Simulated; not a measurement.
# CdNa4P2, PBE: a self-consistent calculation at fixed positions

Program: an electronic-structure code (development build), plane waves with its own PAW datasets. The cell is strained, with displaced atoms. It was generated, and needn't be a real material.

## Input

Lengths are in Å, energies in eV and positions fractional. Keys for the starting density, mixing and convergence are left out.

```yaml
crystal:
  lattice:
    - [2.895885, 5.068208, -0.027158]
    - [-2.869607, 5.053037, -0.05002]
    - [-2.84217, 1.608735, 9.262857]
  atoms:
    - { symbol: Cd, position: [0.937479, 0.093257, 0.002342] }
    - { symbol: Na, position: [0.462081, 0.14182, 0.196991] }
    - { symbol: Na, position: [0.608958, 0.779887, 0.799909] }
    - { symbol: P, position: [0.090612, 0.768827, 0.30131] }
    - { symbol: P, position: [0.925732, 0.175425, 0.752658] }
    - { symbol: Na, position: [0.227127, 0.622126, 0.602734] }
    - { symbol: Na, position: [0.835572, 0.424965, 0.394581] }
kpoints:
  mp_grid: { grid: [4, 4, 2], shift: [0.5, 0.0, 0.5] }
magnetization:
  spin_polarized: false
scf:
  occupations: { method: fermi_dirac }
  lower_state_search: "off"
hamiltonian:
  pseudopotentials: { kind: paw }
  xc: pbe
basis:
  ecutwfc: 420
```

## Result

- Free energy: -15712.0128 eV per cell, -2244.5733 eV per atom (its zero depends on the PAW datasets)
- Energy extrapolated to zero smearing: -15712.0088 eV per cell
- Valence electrons: 66
- k-points at the start of the run: 16
- Spin: not polarised

Electrons near each atom are the smooth valence density's integral over a sphere (radii in Å: Cd 1.40, Na 1.40, P 1.39). The spheres may overlap, only waves up to 11 Å⁻¹ are summed, and the values aren't ionic charges.

| Atom | Electrons |
|---|---|
| Cd 1 | 18.73 |
| Na 2 | 8.14 |
| Na 3 | 8.14 |
| P 4 | 4.11 |
| P 5 | 4.26 |
| Na 6 | 8.16 |
| Na 7 | 8.15 |

Long-wave Fourier components of the smooth valence density, as its integral over the cell times exp(-iG·r), in electrons:

| h k l | d, Å | Re | Im |
|---|---|---|---|
| 0 0 1 | 9.286 | 9.47 | -0.14 |
| 1 1 0 | 4.992 | 14.0 | -4.27 |
| 1 0 0 | 4.941 | 13.7 | 8.26 |
| 0 1 1 | 4.907 | 14.2 | -13.0 |
| 1 1 1 | 4.733 | 14.1 | 0.56 |
| 0 1 0 | 4.726 | 9.84 | -5.46 |
| 1 0 -1 | 4.724 | 7.36 | 9.04 |
| 0 0 2 | 4.643 | 1.94 | 1.68 |
| 1 1 -1 | 4.124 | 3.68 | -6.25 |
| 1 0 1 | 4.072 | 5.37 | 7.94 |
| 0 1 2 | 4.033 | 2.19 | -12.5 |
| 0 1 -1 | 3.747 | 35.8 | -8.92 |
| 1 0 -2 | 3.731 | 36.5 | -1.70 |
| 1 1 2 | 3.718 | 38.0 | -6.32 |

This state isn't known to be the ground state.
